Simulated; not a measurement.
# Ce2As2, PBE +U: a self-consistent calculation at fixed positions

Program: an electronic-structure code (development build), plane waves with its own PAW datasets. The cell matches entry 9008610 of the Crystallography Open Database, at 1.007 times its volume per atom.

## Input

Lengths are in Å, energies in eV and positions fractional. Keys for the starting density, mixing and convergence are left out.

```yaml
crystal:
  lattice:
    - [0.0, 3.03689761, 3.03689761]
    - [3.03689761, 0.0, 3.03689761]
    - [6.07379522, 6.07379522, 0.0]
  atoms:
    - { symbol: Ce, position: [0.0, 0.0, 0.0], spin: 1.0 }
    - { symbol: Ce, position: [0.0, 0.0, 0.5], spin: -1.0 }
    - { symbol: As, position: [0.5, 0.5, 0.25] }
    - { symbol: As, position: [0.5, 0.5, 0.75] }
kpoints:
  mp_grid: { grid: [5, 5, 3], shift: [0.5, 0.5, 0.0] }
magnetization:
  spin_polarized: true
scf:
  occupations: { method: fermi_dirac }
hamiltonian:
  pseudopotentials: { kind: paw }
  xc: pbe
  hubbard:
    projectors: atomic
    sites: [{ species: Ce, l: f, u: 5.96, j: 0.73 }]
basis:
  ecutwfc: 420
```

## Result

- Free energy: -22867.7605 eV per cell, -5716.9401 eV per atom (its zero depends on the PAW datasets)
- Energy extrapolated to zero smearing: -22867.7503 eV per cell
- Valence electrons: 54
- k-points at the start of the run: 24
- Spin: collinear
- Total spin moment of the cell: about 0.0 μB

Electrons near each atom are the smooth valence density's integral over a sphere (radii in Å: Ce 1.40, As 1.40). The spheres may overlap, only waves up to 11 Å⁻¹ are summed, and the values aren't ionic charges. The spin moments are the program's own, from other spheres that don't overlap.

| Atom | Electrons | Spin moment, μB |
|---|---|---|
| Ce 1 | 9.28 | 0.99 |
| Ce 2 | 9.28 | -0.99 |
| As 3 | 14.19 | 0.00 |
| As 4 | 14.19 | 0.00 |

Long-wave Fourier components of the smooth valence density, as its integral over the cell times exp(-iG·r), in electrons:

| h k l | d, Å | Re | Im |
|---|---|---|---|
| 0 0 2 | 3.507 | -10.8 | 0.00 |
| 0 1 0 | 3.507 | -10.8 | 0.00 |
| 1 0 0 | 3.507 | -10.8 | 0.00 |
| 1 1 2 | 3.507 | -10.8 | 0.00 |
| 0 1 2 | 3.037 | 29.7 | 0.00 |
| 1 0 2 | 3.037 | 29.7 | 0.00 |
| 1 1 0 | 3.037 | 29.7 | 0.00 |
| 0 1 -2 | 2.147 | 19.4 | 0.00 |
| 1 0 -2 | 2.147 | 19.4 | 0.00 |
| 1 1 4 | 2.147 | 19.4 | 0.00 |
| 1 2 2 | 2.147 | 19.4 | 0.00 |
| 1 -1 0 | 2.147 | 19.4 | 0.00 |
| 2 1 2 | 2.147 | 19.4 | 0.00 |
| 0 1 4 | 1.831 | -10.9 | 0.00 |

This state isn't known to be the ground state. An open f shell has many self-consistent states, and a run often ends in a higher one.
